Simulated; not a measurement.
# Bi2Pd2, r2SCAN: a self-consistent calculation at fixed positions

Program: an electronic-structure code (development build), plane waves with its own PAW datasets. The cell is strained, with displaced atoms. It was generated, and needn't be a real material.

## Input

Lengths are in Å, energies in eV and positions fractional. Keys for the starting density, mixing and convergence are left out.

```yaml
crystal:
  lattice:
    - [4.434347, -0.090677, 0.007063]
    - [-2.295702, 3.694896, 0.013424]
    - [0.0095, 0.026335, 5.542354]
  atoms:
    - { symbol: Bi, position: [0.33797, 0.728275, 0.239929] }
    - { symbol: Bi, position: [0.664057, 0.332897, 0.731549] }
    - { symbol: Pd, position: [0.061563, 0.034779, 0.996986] }
    - { symbol: Pd, position: [0.015245, 0.970816, 0.481729] }
kpoints:
  mp_grid: { grid: [5, 5, 3], shift: [0.0, 0.0, 0.0] }
magnetization:
  spin_polarized: false
scf:
  occupations: { method: fermi_dirac }
  lower_state_search: "off"
hamiltonian:
  pseudopotentials: { kind: paw }
  xc: r2scan
basis:
  ecutwfc: 500
```

## Result

- Free energy: -38794.2757 eV per cell, -9698.5689 eV per atom (its zero depends on the PAW datasets)
- Energy extrapolated to zero smearing: -38794.2363 eV per cell
- Valence electrons: 66
- k-points at the start of the run: 38
- Spin: not polarised

Electrons near each atom are the smooth valence density's integral over a sphere (radii in Å: Bi 1.40, Pd 1.40). The spheres may overlap, only waves up to 11 Å⁻¹ are summed, and the values aren't ionic charges.

| Atom | Electrons |
|---|---|
| Bi 1 | 12.91 |
| Bi 2 | 12.87 |
| Pd 3 | 17.42 |
| Pd 4 | 17.47 |

Long-wave Fourier components of the smooth valence density, as its integral over the cell times exp(-iG·r), in electrons:

| h k l | d, Å | Re | Im |
|---|---|---|---|
| 0 0 1 | 5.542 | -0.53 | -1.56 |
| 1 -1 0 | 3.860 | 14.3 | -8.46 |
| 1 0 0 | 3.719 | 15.9 | -6.32 |
| 0 1 0 | 3.647 | 20.1 | 0.72 |
| 1 -1 -1 | 3.170 | -11.7 | 1.25 |
| 1 -1 1 | 3.164 | 12.6 | 3.70 |
| 1 0 1 | 3.099 | -14.4 | -5.68 |
| 1 0 -1 | 3.077 | 13.2 | -3.59 |
| 0 1 1 | 3.060 | 15.6 | -7.43 |
| 0 1 -1 | 3.033 | -14.7 | 0.54 |
| 0 0 2 | 2.771 | 7.39 | 0.33 |
| 1 -1 -2 | 2.253 | 23.5 | -6.06 |
| 1 -1 2 | 2.249 | 23.4 | 0.65 |
| 1 0 2 | 2.230 | 22.5 | -0.82 |

This state isn't known to be the ground state.
